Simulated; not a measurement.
# Ta4S12Ag4, PBE: a self-consistent calculation at fixed positions

Program: an electronic-structure code (development build), plane waves with its own PAW datasets. The cell is strained, with displaced atoms. It was generated, and needn't be a real material.

## Input

Lengths are in Å, energies in eV and positions fractional. Keys for the starting density, mixing and convergence are left out.

```yaml
crystal:
  lattice:
    - [6.671448, 0.094589, -0.014179]
    - [1.569358, -6.911853, -0.065763]
    - [3.351998, -0.02128, -7.605042]
  atoms:
    - { symbol: Ta, position: [0.25173, 0.489416, 0.748831] }
    - { symbol: Ta, position: [0.766454, 0.473994, 0.747891] }
    - { symbol: Ta, position: [0.259095, 0.523147, 0.252605] }
    - { symbol: Ta, position: [0.746126, 0.516104, 0.253124] }
    - { symbol: S, position: [0.062665, 0.202501, 0.743179] }
    - { symbol: S, position: [0.560156, 0.232834, 0.754457] }
    - { symbol: S, position: [0.445307, 0.784789, 0.247618] }
    - { symbol: S, position: [0.925364, 0.794612, 0.252481] }
    - { symbol: Ag, position: [0.254447, 0.005785, 0.495599] }
    - { symbol: Ag, position: [0.73778, 0.012241, 0.513328] }
    - { symbol: Ag, position: [0.990885, 0.994142, 0.99751] }
    - { symbol: Ag, position: [0.505361, 0.999056, 0.999918] }
    - { symbol: S, position: [0.047278, 0.661392, 0.573707] }
    - { symbol: S, position: [0.563741, 0.653102, 0.569854] }
    - { symbol: S, position: [0.139645, 0.322498, 0.07443] }
    - { symbol: S, position: [0.629416, 0.343691, 0.056622] }
    - { symbol: S, position: [0.456819, 0.342534, 0.427488] }
    - { symbol: S, position: [0.93312, 0.3606, 0.425113] }
    - { symbol: S, position: [0.381407, 0.652493, 0.913556] }
    - { symbol: S, position: [0.872547, 0.664316, 0.92984] }
kpoints:
  mp_grid: { grid: [3, 3, 3], shift: [0.5, 0.0, 0.0] }
magnetization:
  spin_polarized: false
scf:
  occupations: { method: fermi_dirac }
  lower_state_search: "off"
hamiltonian:
  pseudopotentials: { kind: paw }
  xc: pbe
basis:
  ecutwfc: 420
```

## Result

- Free energy: -80927.7141 eV per cell, -4046.3857 eV per atom (its zero depends on the PAW datasets)
- Energy extrapolated to zero smearing: -80927.6902 eV per cell
- Valence electrons: 200
- k-points at the start of the run: 14
- Spin: not polarised

Electrons near each atom are the smooth valence density's integral over a sphere (radii in Å: Ta 1.40, S 1.32, Ag 1.40). The spheres may overlap, only waves up to 11 Å⁻¹ are summed, and the values aren't ionic charges.

| Atom | Electrons |
|---|---|
| Ta 1 | 11.37 |
| Ta 2 | 11.51 |
| Ta 3 | 11.27 |
| Ta 4 | 11.44 |
| S 5 | 5.57 |
| S 6 | 5.63 |
| S 7 | 5.60 |
| S 8 | 5.49 |
| Ag 9 | 18.08 |
| Ag 10 | 18.03 |
| Ag 11 | 18.12 |
| Ag 12 | 18.08 |
| S 13 | 5.54 |
| S 14 | 5.53 |
| S 15 | 5.38 |
| S 16 | 5.51 |
| S 17 | 5.55 |
| S 18 | 5.60 |
| S 19 | 5.52 |
| S 20 | 5.49 |

Long-wave Fourier components of the smooth valence density, as its integral over the cell times exp(-iG·r), in electrons:

| h k l | d, Å | Re | Im |
|---|---|---|---|
| 0 0 1 | 7.597 | -0.63 | 1.91 |
| 0 1 0 | 6.933 | 7.44 | -1.04 |
| 1 0 1 | 5.998 | -0.19 | 2.65 |
| 1 0 0 | 5.996 | -2.42 | 3.11 |
| 0 1 1 | 5.168 | 10.7 | 2.20 |
| 0 1 -1 | 5.075 | -7.67 | 1.37 |
| 1 1 1 | 5.058 | -1.08 | 3.06 |
| 1 1 0 | 5.013 | 0.68 | 1.29 |
| 1 -1 0 | 4.172 | -1.23 | -0.45 |
| 1 -1 1 | 4.148 | 1.96 | 0.03 |
| 1 0 2 | 4.002 | 0.63 | 1.50 |
| 1 0 -1 | 4.001 | 2.20 | -0.62 |
| 0 0 2 | 3.799 | 28.4 | -0.21 |
| 1 1 2 | 3.700 | -0.05 | 3.49 |

This state isn't known to be the ground state.
